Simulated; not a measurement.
# Ge4Cu2Fe4, PBE: a self-consistent calculation at fixed positions

Program: an electronic-structure code (development build), plane waves with its own PAW datasets. The cell is strained, with displaced atoms. It was generated, and needn't be a real material.

## Input

Lengths are in Å, energies in eV and positions fractional. Keys for the starting density, mixing and convergence are left out.

```yaml
crystal:
  lattice:
    - [4.956451, -0.004675, 0.00201]
    - [-0.003728, 3.954564, -0.003726]
    - [0.002736, -0.00636, 6.746887]
  atoms:
    - { symbol: Ge, position: [0.230921, 0.488284, 0.8136] }
    - { symbol: Ge, position: [0.715393, 0.487978, 0.220556] }
    - { symbol: Cu, position: [0.99782, 0.994542, 0.015093] }
    - { symbol: Cu, position: [0.520914, 0.016403, 0.998083] }
    - { symbol: Fe, position: [0.301163, 0.535961, 0.152288] }
    - { symbol: Fe, position: [0.677921, 0.462345, 0.861295] }
    - { symbol: Fe, position: [0.000742, 0.489499, 0.515929] }
    - { symbol: Fe, position: [0.506274, 0.500702, 0.499579] }
    - { symbol: Ge, position: [0.245994, 0.011956, 0.36358] }
    - { symbol: Ge, position: [0.769572, 0.999752, 0.617151] }
kpoints:
  mp_grid: { grid: [4, 5, 3], shift: [0.0, 0.0, 0.0] }
magnetization:
  spin_polarized: false
scf:
  occupations: { method: fermi_dirac }
  lower_state_search: "off"
hamiltonian:
  pseudopotentials: { kind: paw }
  xc: pbe
basis:
  ecutwfc: 420
```

## Result

- Free energy: -48351.0419 eV per cell, -4835.1042 eV per atom (its zero depends on the PAW datasets)
- Energy extrapolated to zero smearing: -48350.8773 eV per cell
- Valence electrons: 158
- k-points at the start of the run: 31
- Spin: not polarised

Electrons near each atom are the smooth valence density's integral over a sphere (radii in Å: Ge 1.40, Cu 1.40, Fe 1.40). The spheres may overlap, only waves up to 11 Å⁻¹ are summed, and the values aren't ionic charges.

| Atom | Electrons |
|---|---|
| Ge 1 | 13.39 |
| Ge 2 | 13.60 |
| Cu 3 | 18.69 |
| Cu 4 | 19.13 |
| Fe 5 | 16.36 |
| Fe 6 | 16.25 |
| Fe 7 | 16.19 |
| Fe 8 | 16.32 |
| Ge 9 | 13.19 |
| Ge 10 | 13.12 |

Long-wave Fourier components of the smooth valence density, as its integral over the cell times exp(-iG·r), in electrons:

| h k l | d, Å | Re | Im |
|---|---|---|---|
| 0 0 1 | 6.747 | 13.6 | -2.67 |
| 1 0 0 | 4.956 | -9.87 | 1.96 |
| 1 0 1 | 3.996 | -21.3 | 2.02 |
| 1 0 -1 | 3.993 | 7.08 | -3.81 |
| 0 1 0 | 3.955 | -19.5 | -4.51 |
| 0 1 -1 | 3.414 | 16.2 | 1.51 |
| 0 1 1 | 3.409 | 24.1 | -2.51 |
| 0 0 2 | 3.373 | 31.2 | -0.79 |
| 1 -1 0 | 3.094 | 6.82 | 0.82 |
| 1 1 0 | 3.088 | 15.7 | 4.04 |
| 1 -1 1 | 2.814 | -13.1 | -3.08 |
| 1 -1 -1 | 2.810 | 14.3 | 3.64 |
| 1 1 -1 | 2.809 | 23.5 | 11.5 |
| 1 1 1 | 2.807 | -8.70 | 1.09 |

This state isn't known to be the ground state.
